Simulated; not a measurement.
# Ge4Os2, a composed functional: a self-consistent calculation at fixed positions

Program: an electronic-structure code (development build), plane waves with its own PAW datasets. The cell is a known structure type with other elements put in, at an estimated volume. It was generated, and needn't be a real material.

## Input

Lengths are in Å, energies in eV and positions fractional. Keys for the starting density, mixing and convergence are left out.

```yaml
crystal:
  lattice:
    - [5.3183797, 0.0, 0.0]
    - [0.0, 5.98497617, 0.0]
    - [0.0, 0.0, 2.87509157]
  atoms:
    - { symbol: Ge, position: [0.18, 0.36, 0.0] }
    - { symbol: Ge, position: [0.82, 0.64, 0.0] }
    - { symbol: Ge, position: [0.68, 0.14, 0.5] }
    - { symbol: Ge, position: [0.32, 0.86, 0.5] }
    - { symbol: Os, position: [0.0, 0.0, 0.0] }
    - { symbol: Os, position: [0.5, 0.5, 0.5] }
kpoints:
  mp_grid: { grid: [4, 3, 6], shift: [0.0, 0.0, 0.0] }
magnetization:
  spin_polarized: false
scf:
  occupations: { method: methfessel_paxton, width: 0.0378 }
  lower_state_search: "off"
hamiltonian:
  pseudopotentials: { kind: paw }
  xc: { exchange: { b88: 0.28, rpbe: 0.72 }, correlation: pbe }
basis:
  ecutwfc: 420
```

## Result

- Free energy: -40014.5238 eV per cell, -6669.0873 eV per atom (its zero depends on the PAW datasets)
- Energy extrapolated to zero smearing: -40014.5237 eV per cell
- Valence electrons: 88
- k-points at the start of the run: 24
- Spin: not polarised

Electrons near each atom are the smooth valence density's integral over a sphere (radii in Å: Ge 1.40, Os 1.40). The spheres may overlap, only waves up to 11 Å⁻¹ are summed, and the values aren't ionic charges.

| Atom | Electrons |
|---|---|
| Ge 1 | 13.49 |
| Ge 2 | 13.49 |
| Ge 3 | 13.49 |
| Ge 4 | 13.49 |
| Os 5 | 15.48 |
| Os 6 | 15.48 |

Long-wave Fourier components of the smooth valence density, as its integral over the cell times exp(-iG·r), in electrons:

| h k l | d, Å | Re | Im |
|---|---|---|---|
| 1 1 0 | 3.975 | 11.0 | 0.00 |
| 1 -1 0 | 3.975 | 11.0 | 0.00 |
| 0 2 0 | 2.993 | 11.0 | 0.00 |
| 2 0 0 | 2.659 | -7.01 | 0.00 |
| 1 2 0 | 2.608 | 31.5 | 0.00 |
| 1 -2 0 | 2.608 | -31.5 | 0.00 |
| 0 1 1 | 2.592 | -7.01 | 0.00 |
| 0 1 -1 | 2.592 | -7.01 | 0.00 |
| 1 0 1 | 2.529 | 29.7 | 0.00 |
| 1 0 -1 | 2.529 | 29.7 | 0.00 |
| 2 1 0 | 2.430 | -20.1 | 0.00 |
| 2 -1 0 | 2.430 | 20.1 | 0.00 |
| 1 1 1 | 2.330 | -22.8 | 0.00 |
| 1 1 -1 | 2.330 | -22.8 | 0.00 |

This state isn't known to be the ground state.
